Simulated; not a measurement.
# WBr5ClCs2, r2SCAN: a self-consistent calculation at fixed positions

Program: an electronic-structure code (development build), plane waves with its own PAW datasets. The cell is a crystal's, with a point defect. It was generated, and needn't be a real material.

## Input

Lengths are in Å, energies in eV and positions fractional. Keys for the starting density, mixing and convergence are left out.

```yaml
crystal:
  lattice:
    - [0.019583, 5.243108, 5.280495]
    - [5.173967, 0.051269, 5.248809]
    - [5.146838, 5.184294, 0.078397]
  atoms:
    - { symbol: W, position: [0.98618, 0.992745, 0.048175] }
    - { symbol: Br, position: [0.725328, 0.252699, 0.260619] }
    - { symbol: Br, position: [0.216443, 0.801051, 0.239194] }
    - { symbol: Cl, position: [0.253795, 0.732159, 0.763279] }
    - { symbol: Br, position: [0.780798, 0.22751, 0.76232] }
    - { symbol: Br, position: [0.256062, 0.229304, 0.76508] }
    - { symbol: Br, position: [0.787065, 0.728185, 0.248374] }
    - { symbol: Cs, position: [0.20646, 0.290444, 0.235396] }
    - { symbol: Cs, position: [0.729005, 0.748863, 0.783545] }
kpoints:
  mp_grid: { grid: [3, 3, 3], shift: [0.5, 0.0, 0.5] }
magnetization:
  spin_polarized: false
scf:
  occupations: { method: fermi_dirac }
  lower_state_search: "off"
hamiltonian:
  pseudopotentials: { kind: paw }
  xc: r2scan
basis:
  ecutwfc: 500
```

## Result

- Free energy: -36827.0234 eV per cell, -4091.8915 eV per atom (its zero depends on the PAW datasets)
- Energy extrapolated to zero smearing: -36826.8689 eV per cell
- Valence electrons: 74
- k-points at the start of the run: 14
- Spin: not polarised

Electrons near each atom are the smooth valence density's integral over a sphere (radii in Å: W 1.40, Br 1.40, Cl 1.28, Cs 1.40). The spheres may overlap, only waves up to 11 Å⁻¹ are summed, and the values aren't ionic charges.

| Atom | Electrons |
|---|---|
| W 1 | 12.49 |
| Br 2 | 6.18 |
| Br 3 | 6.39 |
| Cl 4 | 6.19 |
| Br 5 | 6.16 |
| Br 6 | 6.13 |
| Br 7 | 6.21 |
| Cs 8 | 6.71 |
| Cs 9 | 6.69 |

Long-wave Fourier components of the smooth valence density, as its integral over the cell times exp(-iG·r), in electrons:

| h k l | d, Å | Re | Im |
|---|---|---|---|
| 1 1 1 | 6.047 | 11.6 | -1.55 |
| 1 0 0 | 6.017 | 14.8 | 0.62 |
| 0 1 0 | 5.969 | 11.6 | 0.69 |
| 0 0 1 | 5.927 | 14.5 | -2.99 |
| 1 1 0 | 5.224 | 9.64 | 0.90 |
| 1 0 1 | 5.187 | 10.3 | -6.04 |
| 0 1 1 | 5.151 | 8.55 | -0.40 |
| 2 1 1 | 3.720 | 10.0 | 3.88 |
| 1 2 1 | 3.684 | 8.37 | -4.76 |
| 1 -1 0 | 3.658 | 8.64 | 0.23 |
| 1 1 2 | 3.652 | 7.52 | -4.05 |
| 1 0 -1 | 3.651 | 7.80 | 5.25 |
| 0 1 -1 | 3.643 | 9.33 | 2.82 |
| 2 2 1 | 3.170 | 7.41 | 0.46 |

This state isn't known to be the ground state.
